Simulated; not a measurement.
# PbCl3Rb, PBE0: a self-consistent calculation at fixed positions

Program: an electronic-structure code (development build), plane waves with its own PAW datasets. The cell is a known structure type with other elements put in, at an estimated volume. It was generated, and needn't be a real material.

## Input

Lengths are in Å, energies in eV and positions fractional. Keys for the starting density, mixing and convergence are left out.

```yaml
crystal:
  lattice:
    - [5.496491, 0.0, 0.0]
    - [0.0, 5.496491, 0.0]
    - [0.0, 0.0, 5.496491]
  atoms:
    - { symbol: Pb, position: [0.0, 0.0, 0.0] }
    - { symbol: Cl, position: [0.5, 0.0, 0.0] }
    - { symbol: Cl, position: [0.0, 0.5, 0.0] }
    - { symbol: Cl, position: [0.0, 0.0, 0.5] }
    - { symbol: Rb, position: [0.5, 0.5, 0.5] }
kpoints:
  mp_grid: { grid: [2, 2, 2], shift: [0, 0, 0] }
magnetization:
  spin_polarized: false
scf:
  occupations: { method: fermi_dirac, width: 0.0265 }
hamiltonian:
  pseudopotentials: { kind: paw }
  xc: pbe0
basis:
  ecutwfc: 420
```

## Result

The hybrid ran on the mesh above. Its free energy and density were then corrected to a 4×4×4 mesh, by adding the change that a PBE run showed between the two meshes.

- Free energy: -18425.1397 eV per cell, -3685.0279 eV per atom (its zero depends on the PAW datasets)
- Valence electrons: 44
- k-points at the start of the run: 4
- Spin: not polarised

Electrons near each atom are the smooth valence density's integral over a sphere (radii in Å: Pb 1.40, Cl 1.28, Rb 1.40). The spheres may overlap, only waves up to 11 Å⁻¹ are summed, and the values aren't ionic charges.

| Atom | Electrons |
|---|---|
| Pb 1 | 11.89 |
| Cl 2 | 6.25 |
| Cl 3 | 6.25 |
| Cl 4 | 6.25 |
| Rb 5 | 7.42 |

Long-wave Fourier components of the smooth valence density, as its integral over the cell times exp(-iG·r), in electrons:

| h k l | d, Å | Re | Im |
|---|---|---|---|
| 0 0 1 | 5.497 | 10.2 | 0.00 |
| 0 1 0 | 5.497 | 10.2 | 0.00 |
| 1 0 0 | 5.497 | 10.2 | 0.00 |
| 0 1 1 | 3.887 | 9.88 | 0.00 |
| 0 1 -1 | 3.887 | 9.88 | 0.00 |
| 1 0 1 | 3.887 | 9.88 | 0.00 |
| 1 0 -1 | 3.887 | 9.88 | 0.00 |
| 1 1 0 | 3.887 | 9.88 | 0.00 |
| 1 -1 0 | 3.887 | 9.88 | 0.00 |
| 1 1 1 | 3.173 | -8.07 | 0.00 |
| 1 1 -1 | 3.173 | -8.07 | 0.00 |
| 1 -1 1 | 3.173 | -8.07 | 0.00 |
| 1 -1 -1 | 3.173 | -8.07 | 0.00 |
| 0 0 2 | 2.748 | 19.8 | 0.00 |

This state isn't known to be the ground state.
